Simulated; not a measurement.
# Ag2Ga2, BLYP: a self-consistent calculation at fixed positions

Program: an electronic-structure code (development build), plane waves with its own PAW datasets. The cell is a crystal's, with a point defect. It was generated, and needn't be a real material.

## Input

Lengths are in Å, energies in eV and positions fractional. Keys for the starting density, mixing and convergence are left out.

```yaml
crystal:
  lattice:
    - [3.216674, -0.123061, -3.127014]
    - [-0.075413, 3.273273, 0.047648]
    - [3.183541, -0.027765, 3.09388]
  atoms:
    - { symbol: Ag, position: [0.10045, 0.552541, 0.518073] }
    - { symbol: Ga, position: [0.517173, 0.512134, 0.021874] }
    - { symbol: Ga, position: [0.960819, 0.990086, 0.922062] }
    - { symbol: Ag, position: [0.477379, 0.025436, 0.455021] }
kpoints:
  mp_grid: { grid: [4, 6, 4], shift: [0.0, 0.5, 0.0] }
magnetization:
  spin_polarized: false
scf:
  occupations: { method: fermi_dirac, width: 0.0176 }
  lower_state_search: "off"
hamiltonian:
  pseudopotentials: { kind: paw }
  xc: blyp
basis:
  ecutwfc: 420
```

## Result

- Free energy: -22794.1941 eV per cell, -5698.5485 eV per atom (its zero depends on the PAW datasets)
- Energy extrapolated to zero smearing: -22794.1931 eV per cell
- Valence electrons: 64
- k-points at the start of the run: 48
- Spin: not polarised

Electrons near each atom are the smooth valence density's integral over a sphere (radii in Å: Ag 1.40, Ga 1.40). The spheres may overlap, only waves up to 11 Å⁻¹ are summed, and the values aren't ionic charges.

| Atom | Electrons |
|---|---|
| Ag 1 | 18.53 |
| Ga 2 | 12.20 |
| Ga 3 | 12.21 |
| Ag 4 | 18.53 |

Long-wave Fourier components of the smooth valence density, as its integral over the cell times exp(-iG·r), in electrons:

| h k l | d, Å | Re | Im |
|---|---|---|---|
| 1 0 0 | 4.479 | -3.12 | -7.63 |
| 0 0 1 | 4.437 | -10.2 | 1.02 |
| 0 1 0 | 3.269 | 0.56 | 3.55 |
| 1 0 1 | 3.197 | 0.18 | 23.1 |
| 1 0 -1 | 3.109 | 1.30 | 2.10 |
| 1 -1 0 | 2.711 | -5.24 | 1.27 |
| 0 1 -1 | 2.646 | 0.09 | -1.55 |
| 0 1 1 | 2.618 | -2.09 | -0.11 |
| 1 1 0 | 2.576 | -1.43 | 10.3 |
| 1 -1 1 | 2.341 | 31.5 | 5.06 |
| 1 -1 -1 | 2.287 | 34.4 | -3.12 |
| 2 0 0 | 2.240 | 26.1 | -4.52 |
| 1 1 1 | 2.235 | 26.2 | -2.90 |
| 1 1 -1 | 2.221 | 30.2 | -11.6 |

This state isn't known to be the ground state.
